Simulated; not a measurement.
# Hg2Pd, r2SCAN: a self-consistent calculation at fixed positions

Program: an electronic-structure code (development build), plane waves with its own PAW datasets. The cell is a known structure type with other elements put in, then strained and with its atoms displaced. It was generated, and needn't be a real material.

## Input

Lengths are in Å, energies in eV and positions fractional. Keys for the starting density, mixing and convergence are left out.

```yaml
crystal:
  lattice:
    - [4.596048, -0.004606, -0.009281]
    - [-0.004606, 4.603192, -0.042578]
    - [-0.005768, -0.026462, 2.891353]
  atoms:
    - { symbol: Hg, position: [0.049661, 0.536944, 0.455061] }
    - { symbol: Hg, position: [0.556286, 0.94091, 0.591552] }
    - { symbol: Pd, position: [0.01422, 0.015881, 0.993329] }
kpoints:
  mp_grid: { grid: [4, 4, 6], shift: [0.5, 0.5, 0.0] }
magnetization:
  spin_polarized: false
scf:
  occupations: { method: fermi_dirac }
  lower_state_search: "off"
hamiltonian:
  pseudopotentials: { kind: paw }
  xc: r2scan
basis:
  ecutwfc: 500
```

## Result

- Free energy: -34641.2149 eV per cell, -11547.0716 eV per atom (its zero depends on the PAW datasets)
- Energy extrapolated to zero smearing: -34641.1966 eV per cell
- Valence electrons: 58
- k-points at the start of the run: 48
- Spin: not polarised

Electrons near each atom are the smooth valence density's integral over a sphere (radii in Å: Hg 1.40, Pd 1.40). The spheres may overlap, only waves up to 11 Å⁻¹ are summed, and the values aren't ionic charges.

| Atom | Electrons |
|---|---|
| Hg 1 | 18.74 |
| Hg 2 | 18.78 |
| Pd 3 | 17.58 |

Long-wave Fourier components of the smooth valence density, as its integral over the cell times exp(-iG·r), in electrons:

| h k l | d, Å | Re | Im |
|---|---|---|---|
| 0 1 0 | 4.603 | 14.1 | 8.06 |
| 1 0 0 | 4.596 | 15.0 | -0.69 |
| 1 -1 0 | 3.256 | -10.9 | 10.0 |
| 1 1 0 | 3.249 | -12.5 | 4.34 |
| 0 0 1 | 2.891 | -10.4 | 3.70 |
| 0 1 -1 | 2.469 | 12.6 | -14.8 |
| 1 0 -1 | 2.452 | 11.1 | 6.73 |
| 1 0 1 | 2.443 | 5.50 | -8.30 |
| 0 1 1 | 2.428 | 9.70 | 2.02 |
| 0 2 0 | 2.301 | 24.3 | 0.46 |
| 2 0 0 | 2.298 | 23.7 | -13.3 |
| 1 1 -1 | 2.177 | 21.4 | -3.45 |
| 1 -1 1 | 2.173 | 19.3 | -6.26 |
| 1 -1 -1 | 2.151 | 24.9 | -4.64 |

This state isn't known to be the ground state.
